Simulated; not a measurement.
# Ba16O15P, PBE: a self-consistent calculation at fixed positions

Program: an electronic-structure code (development build), plane waves with its own PAW datasets. The cell is a crystal's, with a point defect. It was generated, and needn't be a real material.

## Input

Lengths are in Å, energies in eV and positions fractional. Keys for the starting density, mixing and convergence are left out.

```yaml
crystal:
  lattice:
    - [-5.49040295, 5.49040295, 5.49040295]
    - [5.49040295, -5.49040295, 5.49040295]
    - [5.49040295, 5.49040295, -5.49040295]
  atoms:
    - { symbol: Ba, position: [0.997844845, 0.997844845, 0.0] }
    - { symbol: Ba, position: [0.997844845, 0.25, 0.747844845] }
    - { symbol: Ba, position: [0.0, 0.5, 0.5] }
    - { symbol: Ba, position: [0.0, 0.75, 0.25] }
    - { symbol: Ba, position: [0.25, 0.997844845, 0.747844845] }
    - { symbol: Ba, position: [0.25, 0.25, 0.5] }
    - { symbol: Ba, position: [0.25, 0.502155155, 0.252155155] }
    - { symbol: Ba, position: [0.25, 0.75, 0.0] }
    - { symbol: Ba, position: [0.5, 0.0, 0.5] }
    - { symbol: Ba, position: [0.502155155, 0.25, 0.252155155] }
    - { symbol: Ba, position: [0.502155155, 0.502155155, 0.0] }
    - { symbol: Ba, position: [0.5, 0.75, 0.75] }
    - { symbol: Ba, position: [0.75, 0.0, 0.25] }
    - { symbol: Ba, position: [0.75, 0.25, 0.0] }
    - { symbol: Ba, position: [0.75, 0.5, 0.75] }
    - { symbol: Ba, position: [0.75, 0.75, 0.5] }
    - { symbol: O, position: [0.5, 0.5, 0.5] }
    - { symbol: O, position: [0.5, 0.75, 0.25] }
    - { symbol: O, position: [0.5, 0.0, 0.0] }
    - { symbol: O, position: [0.5, 0.25, 0.75] }
    - { symbol: O, position: [0.75, 0.5, 0.25] }
    - { symbol: O, position: [0.75, 0.75, 0.0] }
    - { symbol: O, position: [0.75, 0.0, 0.75] }
    - { symbol: O, position: [0.75, 0.25, 0.5] }
    - { symbol: O, position: [0.0, 0.5, 0.0] }
    - { symbol: O, position: [0.0, 0.75, 0.75] }
    - { symbol: O, position: [0.0, 0.0, 0.5] }
    - { symbol: O, position: [0.0, 0.25, 0.25] }
    - { symbol: O, position: [0.25, 0.5, 0.75] }
    - { symbol: O, position: [0.25, 0.75, 0.5] }
    - { symbol: O, position: [0.25, 0.0, 0.25] }
    - { symbol: P, position: [0.25, 0.25, 0.0], spin: 1.0 }
kpoints:
  mp_grid: { grid: [3, 3, 3], shift: [0.0, 0.0, 0.0] }
magnetization:
  spin_polarized: true
scf:
  occupations: { method: fermi_dirac }
hamiltonian:
  pseudopotentials: { kind: paw }
  xc: pbe
basis:
  ecutwfc: 420
```

## Result

- Free energy: -104496.1103 eV per cell, -3265.5034 eV per atom (its zero depends on the PAW datasets)
- Energy extrapolated to zero smearing: -104496.0203 eV per cell
- Valence electrons: 255
- k-points at the start of the run: 4
- Spin: collinear, with every site's spin moment under 0.01 μB

Electrons near each atom are the smooth valence density's integral over a sphere (radii in Å: Ba 1.40, O 0.95, P 1.39). The spheres may overlap, only waves up to 11 Å⁻¹ are summed, and the values aren't ionic charges.

| Atom | Electrons |
|---|---|
| Ba 1 | 7.50 |
| Ba 2 | 7.50 |
| Ba 3 | 7.44 |
| Ba 4 | 7.44 |
| Ba 5 | 7.50 |
| Ba 6 | 7.44 |
| Ba 7 | 7.50 |
| Ba 8 | 7.44 |
| Ba 9 | 7.44 |
| Ba 10 | 7.50 |
| Ba 11 | 7.50 |
| Ba 12 | 7.44 |
| Ba 13 | 7.44 |
| Ba 14 | 7.44 |
| Ba 15 | 7.44 |
| Ba 16 | 7.44 |
| O 17 | 5.59 |
| O 18 | 5.59 |
| O 19 | 5.59 |
| O 20 | 5.59 |
| O 21 | 5.59 |
| O 22 | 5.59 |
| O 23 | 5.59 |
| O 24 | 5.59 |
| O 25 | 5.59 |
| O 26 | 5.59 |
| O 27 | 5.59 |
| O 28 | 5.59 |
| O 29 | 5.59 |
| O 30 | 5.59 |
| O 31 | 5.59 |
| P 32 | 4.91 |

Long-wave Fourier components of the smooth valence density, as its integral over the cell times exp(-iG·r), in electrons:

| h k l | d, Å | Re | Im |
|---|---|---|---|
| 1 0 0 | 7.765 | 0.00 | 1.83 |
| 0 0 1 | 7.765 | -1.83 | 0.00 |
| 0 1 0 | 7.765 | 0.00 | 1.83 |
| 0 1 -1 | 7.765 | 0.00 | 1.83 |
| 1 0 -1 | 7.765 | 0.00 | 1.83 |
| 1 -1 0 | 7.765 | -1.83 | 0.00 |
| 1 1 -1 | 5.490 | 1.82 | 0.00 |
| 1 -1 1 | 5.490 | -1.82 | 0.00 |
| 1 -1 -1 | 5.490 | -1.82 | 0.00 |
| 1 1 0 | 4.483 | 2.42 | 0.00 |
| 0 1 -2 | 4.483 | 0.00 | 2.42 |
| 0 2 -1 | 4.483 | 2.42 | 0.00 |
| 1 0 1 | 4.483 | 0.00 | 2.42 |
| 1 1 -2 | 4.483 | 2.42 | 0.00 |

This state isn't known to be the ground state.
